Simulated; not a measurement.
# CuSr2O6Co, PBEsol: a self-consistent calculation at fixed positions

Program: an electronic-structure code (development build), plane waves with its own PAW datasets. The cell is a known structure type with other elements put in, then strained and with its atoms displaced. It was generated, and needn't be a real material.

## Input

Lengths are in Å, energies in eV and positions fractional. Keys for the starting density, mixing and convergence are left out.

```yaml
crystal:
  lattice:
    - [-0.024878, 3.881158, 3.888615]
    - [3.923628, -0.012951, 3.876688]
    - [3.929487, 3.87509, -0.01881]
  atoms:
    - { symbol: Cu, position: [0.995978, 0.004791, 0.990763] }
    - { symbol: Sr, position: [0.29115, 0.247384, 0.221012] }
    - { symbol: Sr, position: [0.785906, 0.768488, 0.716975] }
    - { symbol: O, position: [0.70234, 0.294103, 0.26948] }
    - { symbol: O, position: [0.175963, 0.74558, 0.302455] }
    - { symbol: O, position: [0.27654, 0.711007, 0.809774] }
    - { symbol: O, position: [0.719278, 0.241687, 0.827017] }
    - { symbol: O, position: [0.256702, 0.285905, 0.723243] }
    - { symbol: O, position: [0.725003, 0.708188, 0.279655] }
    - { symbol: Co, position: [0.561327, 0.500734, 0.45997] }
kpoints:
  mp_grid: { grid: [4, 4, 4], shift: [0.5, 0.5, 0.0] }
magnetization:
  spin_polarized: false
scf:
  occupations: { method: fermi_dirac }
  lower_state_search: "off"
hamiltonian:
  pseudopotentials: { kind: paw }
  xc: pbesol
basis:
  ecutwfc: 420
```

## Result

- Free energy: -22028.1539 eV per cell, -2202.8154 eV per atom (its zero depends on the PAW datasets)
- Energy extrapolated to zero smearing: -22028.0027 eV per cell
- Valence electrons: 92
- k-points at the start of the run: 32
- Spin: not polarised

Electrons near each atom are the smooth valence density's integral over a sphere (radii in Å: Cu 1.40, Sr 1.40, O 0.95, Co 1.39). The spheres may overlap, only waves up to 11 Å⁻¹ are summed, and the values aren't ionic charges.

| Atom | Electrons |
|---|---|
| Cu 1 | 19.49 |
| Sr 2 | 8.14 |
| Sr 3 | 8.13 |
| O 4 | 5.76 |
| O 5 | 5.55 |
| O 6 | 5.54 |
| O 7 | 5.65 |
| O 8 | 5.52 |
| O 9 | 5.99 |
| Co 10 | 19.47 |

Long-wave Fourier components of the smooth valence density, as its integral over the cell times exp(-iG·r), in electrons:

| h k l | d, Å | Re | Im |
|---|---|---|---|
| 1 0 0 | 4.525 | 0.77 | 5.92 |
| 0 0 1 | 4.516 | 2.54 | -3.15 |
| 0 1 0 | 4.507 | -2.26 | -0.52 |
| 1 1 1 | 4.487 | 3.12 | 2.43 |
| 0 1 1 | 3.939 | 27.1 | 1.14 |
| 1 1 0 | 3.892 | 27.1 | 1.64 |
| 1 0 1 | 3.885 | 26.8 | -0.42 |
| 1 0 -1 | 2.779 | 21.2 | -8.63 |
| 1 -1 0 | 2.773 | 26.0 | -7.94 |
| 1 1 2 | 2.759 | 27.5 | 11.3 |
| 1 2 1 | 2.758 | 26.2 | -1.45 |
| 0 1 -1 | 2.752 | 25.6 | -8.30 |
| 2 1 1 | 2.747 | 24.1 | -12.0 |
| 1 -1 -1 | 2.377 | 7.22 | 7.54 |

This state isn't known to be the ground state.
